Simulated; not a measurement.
# CdN2C2S2, r2SCAN with spin-orbit coupling: a self-consistent calculation at fixed positions

Program: an electronic-structure code (development build), plane waves with its own PAW datasets. The cell is a known structure type with other elements put in, at an estimated volume. It was generated, and needn't be a real material.

## Input

Lengths are in Å, energies in eV and positions fractional. Keys for the starting density, mixing and convergence are left out.

```yaml
crystal:
  lattice:
    - [0.0, 4.02972, 0.0]
    - [5.624109, -2.01486, 0.0]
    - [1.708095, 0.0, -6.223273]
  atoms:
    - { symbol: Cd, position: [0.0, 0.0, 0.0] }
    - { symbol: "N", position: [0.8555, 0.711, 0.8277] }
    - { symbol: "N", position: [0.1445, 0.289, 0.1723] }
    - { symbol: C, position: [0.7535, 0.507, 0.7722] }
    - { symbol: C, position: [0.2465, 0.493, 0.2278] }
    - { symbol: S, position: [0.6257, 0.2514, 0.7279] }
    - { symbol: S, position: [0.3743, 0.7486, 0.2721] }
kpoints:
  mp_grid: { grid: [5, 4, 3], shift: [0.0, 0.0, 0.0] }
magnetization:
  noncollinear: true
  spin_orbit: true
scf:
  occupations: { method: fermi_dirac }
hamiltonian:
  pseudopotentials: { kind: paw_fr }
  xc: r2scan
basis:
  ecutwfc: 500
```

## Result

- Free energy: -11342.0244 eV per cell, -1620.2892 eV per atom (its zero depends on the PAW datasets)
- Energy extrapolated to zero smearing: -11342.0244 eV per cell
- Valence electrons: 50
- k-points at the start of the run: 31
- Spin: spinor wavefunctions, with every site's spin moment under 0.01 μB

Electrons near each atom are the smooth valence density's integral over a sphere (radii in Å: Cd 1.40, N 1.02, C 1.06, S 1.32). The spheres may overlap, only waves up to 11 Å⁻¹ are summed, and the values aren't ionic charges.

| Atom | Electrons |
|---|---|
| Cd 1 | 18.62 |
| N 2 | 5.08 |
| N 3 | 5.08 |
| C 4 | 4.58 |
| C 5 | 4.58 |
| S 6 | 5.86 |
| S 7 | 5.86 |

Long-wave Fourier components of the smooth valence density, as its integral over the cell times exp(-iG·r), in electrons:

| h k l | d, Å | Re | Im |
|---|---|---|---|
| 0 0 1 | 6.223 | 21.7 | 0.00 |
| 0 1 0 | 5.423 | 8.46 | 0.00 |
| 0 1 1 | 4.760 | 15.5 | 0.00 |
| 1 0 0 | 3.777 | 15.3 | 0.00 |
| 1 -1 0 | 3.777 | 15.3 | 0.00 |
| 0 1 -1 | 3.639 | 13.5 | 0.00 |
| 1 0 1 | 3.370 | 2.79 | 0.00 |
| 1 -1 -1 | 3.370 | 2.79 | 0.00 |
| 0 0 2 | 3.112 | 0.31 | 0.00 |
| 1 0 -1 | 3.105 | 29.3 | 0.00 |
| 1 -1 1 | 3.105 | 29.3 | 0.00 |
| 0 1 2 | 3.073 | 11.9 | 0.00 |
| 0 2 1 | 2.769 | 14.1 | 0.00 |
| 0 2 0 | 2.712 | 6.39 | 0.00 |

This state isn't known to be the ground state.
